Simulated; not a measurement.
# Sb, PBE: a self-consistent calculation at fixed positions

Program: an electronic-structure code (development build), plane waves with its own PAW datasets. The cell is a known structure type with other elements put in, at an estimated volume. It was generated, and needn't be a real material.

## Input

Lengths are in Å, energies in eV and positions fractional. Keys for the starting density, mixing and convergence are left out.

```yaml
crystal:
  lattice:
    - [0.0, 3.038793, 3.038793]
    - [3.038793, 0.0, 3.038793]
    - [3.038793, 3.038793, 0.0]
  atoms:
    - { symbol: Sb, position: [0.0, 0.0, 0.0] }
kpoints:
  mp_grid: { grid: [5, 5, 5], shift: [0.0, 0.0, 0.0] }
magnetization:
  spin_polarized: false
scf:
  occupations: { method: gaussian, width: 0.0403 }
  lower_state_search: "off"
hamiltonian:
  pseudopotentials: { kind: paw }
  xc: pbe
basis:
  ecutwfc: 420
```

## Result

- Free energy: -6482.7244 eV per cell, -6482.7244 eV per atom (its zero depends on the PAW datasets)
- Energy extrapolated to zero smearing: -6482.7231 eV per cell
- Valence electrons: 15
- k-points at the start of the run: 10
- Spin: not polarised

Electrons near each atom are the smooth valence density's integral over a sphere (radii in Å: Sb 1.40). The spheres may overlap, only waves up to 11 Å⁻¹ are summed, and the values aren't ionic charges.

| Atom | Electrons |
|---|---|
| Sb 1 | 12.68 |

Long-wave Fourier components of the smooth valence density, as its integral over the cell times exp(-iG·r), in electrons:

| h k l | d, Å | Re | Im |
|---|---|---|---|
| 0 0 1 | 3.509 | 9.81 | 0.00 |
| 0 1 0 | 3.509 | 9.81 | 0.00 |
| 1 0 0 | 3.509 | 9.81 | 0.00 |
| 1 1 1 | 3.509 | 9.81 | 0.00 |
| 0 1 1 | 3.039 | 8.83 | 0.00 |
| 1 0 1 | 3.039 | 8.83 | 0.00 |
| 1 1 0 | 3.039 | 8.83 | 0.00 |
| 0 1 -1 | 2.149 | 6.43 | 0.00 |
| 1 0 -1 | 2.149 | 6.43 | 0.00 |
| 1 1 2 | 2.149 | 6.43 | 0.00 |
| 1 2 1 | 2.149 | 6.43 | 0.00 |
| 1 -1 0 | 2.149 | 6.43 | 0.00 |
| 2 1 1 | 2.149 | 6.43 | 0.00 |
| 0 1 2 | 1.833 | 5.30 | 0.00 |

This state isn't known to be the ground state.
